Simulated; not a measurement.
# La2F2O2, LDA: a self-consistent calculation at fixed positions

Program: an electronic-structure code (development build), plane waves with its own PAW datasets. The cell is a slab in vacuum. It was generated, and needn't be a real material.

## Input

Lengths are in Å, energies in eV and positions fractional. Keys for the starting density, mixing and convergence are left out.

```yaml
crystal:
  lattice:
    - [4.250364, 0.0, 0.0]
    - [-2.57973, -6.597181, 0.0]
    - [0.0, 0.0, 18.57315621]
  atoms:
    - { symbol: La, position: [0.597217, 0.694724, 0.53903933] }
    - { symbol: La, position: [0.873819, 0.264447, 0.45400606] }
    - { symbol: F, position: [0.765388, 0.045322, 0.56449615] }
    - { symbol: F, position: [0.69822, 0.879784, 0.43550385] }
    - { symbol: O, position: [0.412929, 0.336466, 0.51988432] }
    - { symbol: O, position: [0.058143, 0.603589, 0.48056328] }
kpoints:
  mp_grid: { grid: [5, 3, 1], shift: [0.5, 0.0, 0.0] }
magnetization:
  spin_polarized: false
scf:
  occupations: { method: fermi_dirac }
hamiltonian:
  pseudopotentials: { kind: paw }
  xc: lda
basis:
  ecutwfc: 420
```

## Result

- Free energy: -14857.6986 eV per cell, -2476.2831 eV per atom (its zero depends on the PAW datasets)
- Energy extrapolated to zero smearing: -14857.6986 eV per cell
- Valence electrons: 48
- k-points at the start of the run: 8
- Spin: not polarised

Electrons near each atom are the smooth valence density's integral over a sphere (radii in Å: La 1.40, F 0.96, O 0.95). The spheres may overlap, only waves up to 11 Å⁻¹ are summed, and the values aren't ionic charges.

| Atom | Electrons |
|---|---|
| La 1 | 8.24 |
| La 2 | 8.18 |
| F 3 | 6.66 |
| F 4 | 6.67 |
| O 5 | 5.54 |
| O 6 | 5.58 |

Long-wave Fourier components of the smooth valence density, as the integral over the cell of the density times exp(-iG·r), in electrons:

| h k l | d, Å | Re | Im |
|---|---|---|---|
| 0 0 1 | 18.573 | -45.3 | -0.39 |
| 0 0 2 | 9.287 | 37.8 | 0.65 |
| 0 1 0 | 6.597 | 0.24 | 0.83 |
| 0 1 1 | 6.217 | 0.30 | -0.32 |
| 0 1 -1 | 6.217 | 0.68 | -1.13 |
| 0 0 3 | 6.191 | -27.2 | -0.70 |
| 0 1 2 | 5.378 | -2.20 | -0.33 |
| 0 1 -2 | 5.378 | -2.77 | 1.14 |
| 0 0 4 | 4.643 | 15.8 | 0.54 |
| 0 1 3 | 4.514 | 4.97 | 0.98 |
| 0 1 -3 | 4.514 | 5.44 | -0.87 |
| 1 -1 0 | 4.120 | 1.36 | 15.2 |
| 1 -1 1 | 4.022 | -1.09 | -11.6 |
| 1 -1 -1 | 4.022 | -1.45 | -16.0 |

This state isn't known to be the ground state.
